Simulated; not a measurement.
# Ca4Cl4F4Au5Lu5, PBE: a self-consistent calculation at fixed positions

Program: an electronic-structure code (development build), plane waves with its own PAW datasets. The cell is a stack of two films. It was generated, and needn't be a real material.

## Input

Lengths are in Å, energies in eV and positions fractional. Keys for the starting density, mixing and convergence are left out.

```yaml
crystal:
  lattice:
    - [3.612757, 0.025143, -0.003757]
    - [0.040019, 5.765652, -0.015942]
    - [-0.020363, -0.054286, 19.698168]
  atoms:
    - { symbol: Ca, position: [0.307281, 0.076134, 0.058518] }
    - { symbol: Ca, position: [0.319666, 0.067342, 0.296422] }
    - { symbol: Ca, position: [0.806327, 0.689069, 0.18021] }
    - { symbol: Ca, position: [0.80728, 0.685106, 0.414658] }
    - { symbol: Cl, position: [0.316432, 0.512977, 0.060064] }
    - { symbol: Cl, position: [0.330627, 0.519747, 0.29757] }
    - { symbol: Cl, position: [0.80771, 0.241514, 0.178821] }
    - { symbol: Cl, position: [0.802526, 0.231066, 0.41532] }
    - { symbol: F, position: [0.299827, 0.885894, 0.177427] }
    - { symbol: F, position: [0.311816, 0.888387, 0.415324] }
    - { symbol: F, position: [0.809792, 0.880392, 0.05895] }
    - { symbol: F, position: [0.811043, 0.882717, 0.296842] }
    - { symbol: Au, position: [0.453427, 0.278993, 0.550876] }
    - { symbol: Au, position: [0.444371, 0.785433, 0.651257] }
    - { symbol: Au, position: [0.443864, 0.284463, 0.745972] }
    - { symbol: Au, position: [0.46647, 0.785735, 0.843711] }
    - { symbol: Au, position: [0.436494, 0.286748, 0.945209] }
    - { symbol: Lu, position: [0.955915, 0.78353, 0.551158] }
    - { symbol: Lu, position: [0.953921, 0.276207, 0.650195] }
    - { symbol: Lu, position: [0.946209, 0.773515, 0.746929] }
    - { symbol: Lu, position: [0.945891, 0.273967, 0.843491] }
    - { symbol: Lu, position: [0.965325, 0.782236, 0.941822] }
kpoints:
  mp_grid: { grid: [5, 3, 1], shift: [0.5, 0.5, 0.0] }
magnetization:
  spin_polarized: false
scf:
  occupations: { method: gaussian, width: 0.0259 }
  lower_state_search: "off"
hamiltonian:
  pseudopotentials: { kind: paw }
  xc: pbe
basis:
  ecutwfc: 420
```

## Result

- Free energy: -154250.3752 eV per cell, -7011.3807 eV per atom (its zero depends on the PAW datasets)
- Energy extrapolated to zero smearing: -154250.3719 eV per cell
- Valence electrons: 316
- k-points at the start of the run: 8
- Spin: not polarised

Electrons near each atom are the smooth valence density's integral over a sphere (radii in Å: Ca 1.40, Cl 1.28, F 0.96, Au 1.40, Lu 1.40). The spheres may overlap, only waves up to 11 Å⁻¹ are summed, and the values aren't ionic charges.

| Atom | Electrons |
|---|---|
| Ca 1 | 8.82 |
| Ca 2 | 8.66 |
| Ca 3 | 8.61 |
| Ca 4 | 8.66 |
| Cl 5 | 6.32 |
| Cl 6 | 6.30 |
| Cl 7 | 6.31 |
| Cl 8 | 6.27 |
| F 9 | 6.76 |
| F 10 | 6.74 |
| F 11 | 6.77 |
| F 12 | 6.78 |
| Au 13 | 17.86 |
| Au 14 | 18.13 |
| Au 15 | 18.14 |
| Au 16 | 18.14 |
| Au 17 | 18.00 |
| Lu 18 | 22.95 |
| Lu 19 | 23.14 |
| Lu 20 | 23.20 |
| Lu 21 | 23.10 |
| Lu 22 | 22.95 |

Long-wave Fourier components of the smooth valence density, as its integral over the cell times exp(-iG·r), in electrons:

| h k l | d, Å | Re | Im |
|---|---|---|---|
| 0 0 1 | 19.698 | 2.24 | 79.2 |
| 0 0 2 | 9.849 | -11.5 | -1.04 |
| 0 0 3 | 6.566 | 3.70 | 25.3 |
| 0 1 0 | 5.765 | 19.8 | 19.9 |
| 0 1 -1 | 5.541 | -7.91 | 9.08 |
| 0 1 1 | 5.525 | 12.2 | -12.3 |
| 0 1 -2 | 4.987 | 2.70 | 4.42 |
| 0 1 2 | 4.964 | -0.81 | 3.94 |
| 0 0 4 | 4.925 | -8.69 | -1.55 |
| 0 1 -3 | 4.344 | 0.87 | -2.91 |
| 0 1 3 | 4.320 | 7.34 | -5.39 |
| 0 0 5 | 3.940 | 3.52 | 17.7 |
| 0 1 -4 | 3.755 | 9.38 | 19.1 |
| 0 1 4 | 3.734 | -7.13 | 3.94 |

This state isn't known to be the ground state.
